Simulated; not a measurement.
# Sb2CeCr2, PBE: a self-consistent calculation at fixed positions

Program: an electronic-structure code (development build), plane waves with its own PAW datasets. The cell is a known structure type with other elements put in, at an estimated volume. It was generated, and needn't be a real material.

## Input

Lengths are in Å, energies in eV and positions fractional. Keys for the starting density, mixing and convergence are left out.

```yaml
crystal:
  lattice:
    - [0.0, 4.38568105, 0.0]
    - [4.38568105, 0.0, 0.0]
    - [2.19284003, 2.19284003, -4.973184]
  atoms:
    - { symbol: Sb, position: [0.375, 0.375, 0.25], spin: 0.0 }
    - { symbol: Sb, position: [0.625, 0.625, 0.75], spin: 0.0 }
    - { symbol: Ce, position: [0.0, 0.0, 0.0], spin: 1.0 }
    - { symbol: Cr, position: [0.75, 0.25, 0.5], spin: -3.0 }
    - { symbol: Cr, position: [0.25, 0.75, 0.5], spin: 3.0 }
kpoints:
  mp_grid: { grid: [5, 5, 4], shift: [0.5, 0.5, 0.5] }
magnetization:
  spin_polarized: true
scf:
  occupations: { method: fermi_dirac }
hamiltonian:
  pseudopotentials: { kind: paw }
  xc: pbe
basis:
  ecutwfc: 420
```

## Result

- Free energy: -26299.4833 eV per cell, -5259.8967 eV per atom (its zero depends on the PAW datasets)
- Energy extrapolated to zero smearing: -26299.3472 eV per cell
- Valence electrons: 70
- k-points at the start of the run: 30
- Spin: collinear
- Total spin moment of the cell: about 0.8 μB

Electrons near each atom are the smooth valence density's integral over a sphere (radii in Å: Sb 1.40, Ce 1.40, Cr 1.40). The spheres may overlap, only waves up to 11 Å⁻¹ are summed, and the values aren't ionic charges. The spin moments are the program's own, from other spheres that don't overlap.

| Atom | Electrons | Spin moment, μB |
|---|---|---|
| Sb 1 | 13.68 | 0.00 |
| Sb 2 | 13.68 | 0.00 |
| Ce 3 | 9.38 | 0.67 |
| Cr 4 | 13.64 | -2.32 |
| Cr 5 | 13.63 | 2.33 |

Long-wave Fourier components of the smooth valence density, as its integral over the cell times exp(-iG·r), in electrons:

| h k l | d, Å | Re | Im |
|---|---|---|---|
| 0 0 1 | 4.973 | -15.7 | 0.00 |
| 0 1 0 | 4.013 | -8.58 | -0.01 |
| 1 0 0 | 4.013 | -8.58 | 0.01 |
| 0 1 1 | 4.013 | -8.58 | 0.01 |
| 1 0 1 | 4.013 | -8.58 | -0.01 |
| 1 1 1 | 3.101 | 3.77 | 0.00 |
| 1 -1 0 | 3.101 | 3.77 | 0.00 |
| 0 1 -1 | 2.645 | 14.8 | 0.00 |
| 1 0 -1 | 2.645 | 14.8 | 0.00 |
| 0 1 2 | 2.645 | 14.8 | 0.00 |
| 1 0 2 | 2.645 | 14.8 | 0.00 |
| 1 1 0 | 2.631 | 20.6 | 0.00 |
| 1 1 2 | 2.631 | 20.6 | 0.00 |
| 1 -1 1 | 2.631 | 20.6 | 0.00 |

This state isn't known to be the ground state. An open f shell has many self-consistent states, and a run often ends in a higher one.
